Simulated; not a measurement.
# Ca2SeC2, PBE: a self-consistent calculation at fixed positions

Program: an electronic-structure code (development build), plane waves with its own PAW datasets. The cell is a known structure type with other elements put in, at an estimated volume. It was generated, and needn't be a real material.

## Input

Lengths are in Å, energies in eV and positions fractional. Keys for the starting density, mixing and convergence are left out.

```yaml
crystal:
  lattice:
    - [-2.963629, 2.963629, 2.964285]
    - [2.963629, -2.963629, 2.964285]
    - [2.963629, 2.963629, -2.964285]
  atoms:
    - { symbol: Ca, position: [0.75, 0.25, 0.5] }
    - { symbol: Ca, position: [0.25, 0.75, 0.5] }
    - { symbol: Se, position: [0.5, 0.5, 0.0] }
    - { symbol: C, position: [0.89724, 0.89724, 0.0] }
    - { symbol: C, position: [0.10276, 0.10276, 0.0] }
kpoints:
  mp_grid: { grid: [4, 4, 4], shift: [0.0, 0.0, 0.0] }
magnetization:
  spin_polarized: false
scf:
  occupations: { method: fermi_dirac, width: 0.0954 }
  lower_state_search: "off"
hamiltonian:
  pseudopotentials: { kind: paw }
  xc: pbe
basis:
  ecutwfc: 420
```

## Result

- Free energy: -9602.2483 eV per cell, -1920.4497 eV per atom (its zero depends on the PAW datasets)
- Energy extrapolated to zero smearing: -9602.1913 eV per cell
- Valence electrons: 44
- k-points at the start of the run: 13
- Spin: not polarised

Electrons near each atom are the smooth valence density's integral over a sphere (radii in Å: Ca 1.40, Se 1.40, C 1.06). The spheres may overlap, only waves up to 11 Å⁻¹ are summed, and the values aren't ionic charges.

| Atom | Electrons |
|---|---|
| Ca 1 | 8.49 |
| Ca 2 | 8.49 |
| Se 3 | 14.87 |
| C 4 | 4.24 |
| C 5 | 4.24 |

Long-wave Fourier components of the smooth valence density, as its integral over the cell times exp(-iG·r), in electrons:

| h k l | d, Å | Re | Im |
|---|---|---|---|
| 1 0 -1 | 4.192 | -8.01 | 0.00 |
| 0 1 0 | 4.192 | -8.01 | 0.00 |
| 0 1 -1 | 4.192 | -8.01 | 0.00 |
| 1 0 0 | 4.192 | -8.01 | 0.00 |
| 0 0 1 | 4.191 | 4.81 | 0.00 |
| 1 -1 0 | 4.191 | 4.81 | 0.00 |
| 1 1 -1 | 2.964 | 1.41 | 0.00 |
| 1 -1 1 | 2.964 | 26.6 | 0.00 |
| 1 -1 -1 | 2.964 | 26.6 | 0.00 |
| 0 2 -1 | 2.420 | 19.3 | 0.00 |
| 1 1 -2 | 2.420 | 19.3 | 0.00 |
| 2 0 -1 | 2.420 | 19.3 | 0.00 |
| 1 1 0 | 2.420 | 19.3 | 0.00 |
| 0 1 1 | 2.420 | -6.36 | 0.00 |

This state isn't known to be the ground state.
